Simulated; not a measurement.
# N6Br2Fe2Sr4, BLYP: a self-consistent calculation at fixed positions

Program: an electronic-structure code (development build), plane waves with its own PAW datasets. The cell is a known structure type with other elements put in, at an estimated volume. It was generated, and needn't be a real material.

## Input

Lengths are in Å, energies in eV and positions fractional. Keys for the starting density, mixing and convergence are left out.

```yaml
crystal:
  lattice:
    - [3.915063, 0.0, 0.0]
    - [0.0, 3.915063, 0.0]
    - [0.0, 0.0, 15.091326]
  atoms:
    - { symbol: "N", position: [0.75, 0.25, 0.21771] }
    - { symbol: "N", position: [0.25, 0.75, 0.21771] }
    - { symbol: "N", position: [0.25, 0.75, 0.78229] }
    - { symbol: "N", position: [0.75, 0.25, 0.78229] }
    - { symbol: Br, position: [0.75, 0.75, 0.4158] }
    - { symbol: Br, position: [0.25, 0.25, 0.5842] }
    - { symbol: Fe, position: [0.75, 0.75, 0.19566] }
    - { symbol: Fe, position: [0.25, 0.25, 0.80434] }
    - { symbol: Sr, position: [0.25, 0.25, 0.3252] }
    - { symbol: Sr, position: [0.75, 0.75, 0.6748] }
    - { symbol: "N", position: [0.75, 0.75, 0.0707] }
    - { symbol: "N", position: [0.25, 0.25, 0.9293] }
    - { symbol: Sr, position: [0.25, 0.25, 0.091] }
    - { symbol: Sr, position: [0.75, 0.75, 0.909] }
kpoints:
  mp_grid: { grid: [5, 5, 2], shift: [0.0, 0.0, 0.0] }
magnetization:
  spin_polarized: false
scf:
  occupations: { method: fermi_dirac }
  lower_state_search: "off"
hamiltonian:
  pseudopotentials: { kind: paw }
  xc: blyp
basis:
  ecutwfc: 420
```

## Result

- Free energy: -31112.3980 eV per cell, -2222.3141 eV per atom (its zero depends on the PAW datasets)
- Energy extrapolated to zero smearing: -31112.1468 eV per cell
- Valence electrons: 116
- k-points at the start of the run: 12
- Spin: not polarised

Electrons near each atom are the smooth valence density's integral over a sphere (radii in Å: N 1.02, Br 1.40, Fe 1.40, Sr 1.40). The spheres may overlap, only waves up to 11 Å⁻¹ are summed, and the values aren't ionic charges.

| Atom | Electrons |
|---|---|
| N 1 | 4.74 |
| N 2 | 4.74 |
| N 3 | 4.74 |
| N 4 | 4.74 |
| Br 5 | 6.17 |
| Br 6 | 6.17 |
| Fe 7 | 16.44 |
| Fe 8 | 16.44 |
| Sr 9 | 8.17 |
| Sr 10 | 8.17 |
| N 11 | 4.68 |
| N 12 | 4.68 |
| Sr 13 | 8.17 |
| Sr 14 | 8.17 |

Long-wave Fourier components of the smooth valence density, as its integral over the cell times exp(-iG·r), in electrons:

| h k l | d, Å | Re | Im |
|---|---|---|---|
| 0 0 1 | 15.091 | 19.2 | 0.00 |
| 0 0 2 | 7.546 | -31.6 | 0.00 |
| 0 0 3 | 5.030 | -19.4 | 0.00 |
| 0 1 1 | 3.790 | 14.4 | 0.00 |
| 0 1 -1 | 3.790 | -14.4 | 0.00 |
| 1 0 1 | 3.790 | 14.4 | 0.00 |
| 1 0 -1 | 3.790 | -14.4 | 0.00 |
| 0 0 4 | 3.773 | -1.21 | 0.00 |
| 0 1 2 | 3.475 | 13.7 | 0.00 |
| 0 1 -2 | 3.475 | -13.7 | 0.00 |
| 1 0 2 | 3.475 | 13.7 | 0.00 |
| 1 0 -2 | 3.475 | -13.7 | 0.00 |
| 0 1 3 | 3.090 | -6.92 | 0.00 |
| 0 1 -3 | 3.090 | 6.92 | 0.00 |

This state isn't known to be the ground state.
